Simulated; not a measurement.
# MgPd, RPBE: a self-consistent calculation at fixed positions

Program: an electronic-structure code (development build), plane waves with its own PAW datasets. The cell is a known structure type with other elements put in, at an estimated volume. It was generated, and needn't be a real material.

## Input

Lengths are in Å, energies in eV and positions fractional. Keys for the starting density, mixing and convergence are left out.

```yaml
crystal:
  lattice:
    - [3.14188, 0.0, 0.0]
    - [0.0, 3.14188, 0.0]
    - [0.0, 0.0, 3.14188]
  atoms:
    - { symbol: Mg, position: [0.0, 0.0, 0.0] }
    - { symbol: Pd, position: [0.5, 0.5, 0.5] }
kpoints:
  mp_grid: { grid: [6, 6, 6], shift: [0.5, 0.5, 0.5] }
magnetization:
  spin_polarized: false
scf:
  occupations: { method: fermi_dirac }
  lower_state_search: "off"
hamiltonian:
  pseudopotentials: { kind: paw }
  xc: rpbe
basis:
  ecutwfc: 420
```

## Result

- Free energy: -8908.5730 eV per cell, -4454.2865 eV per atom (its zero depends on the PAW datasets)
- Energy extrapolated to zero smearing: -8908.5594 eV per cell
- Valence electrons: 28
- k-points at the start of the run: 10
- Spin: not polarised

Electrons near each atom are the smooth valence density's integral over a sphere (radii in Å: Mg 1.40, Pd 1.40). The spheres may overlap, only waves up to 11 Å⁻¹ are summed, and the values aren't ionic charges.

| Atom | Electrons |
|---|---|
| Mg 1 | 9.27 |
| Pd 2 | 17.33 |

Long-wave Fourier components of the smooth valence density, as its integral over the cell times exp(-iG·r), in electrons:

| h k l | d, Å | Re | Im |
|---|---|---|---|
| 0 0 1 | 3.142 | -4.83 | 0.00 |
| 0 1 0 | 3.142 | -4.83 | 0.00 |
| 1 0 0 | 3.142 | -4.83 | 0.00 |
| 0 1 1 | 2.222 | 14.6 | 0.00 |
| 0 1 -1 | 2.222 | 14.6 | 0.00 |
| 1 0 1 | 2.222 | 14.6 | 0.00 |
| 1 0 -1 | 2.222 | 14.6 | 0.00 |
| 1 1 0 | 2.222 | 14.6 | 0.00 |
| 1 -1 0 | 2.222 | 14.6 | 0.00 |
| 1 1 1 | 1.814 | -0.90 | 0.00 |
| 1 1 -1 | 1.814 | -0.90 | 0.00 |
| 1 -1 1 | 1.814 | -0.90 | 0.00 |
| 1 -1 -1 | 1.814 | -0.90 | 0.00 |
| 0 0 2 | 1.571 | 9.52 | 0.00 |

This state isn't known to be the ground state.
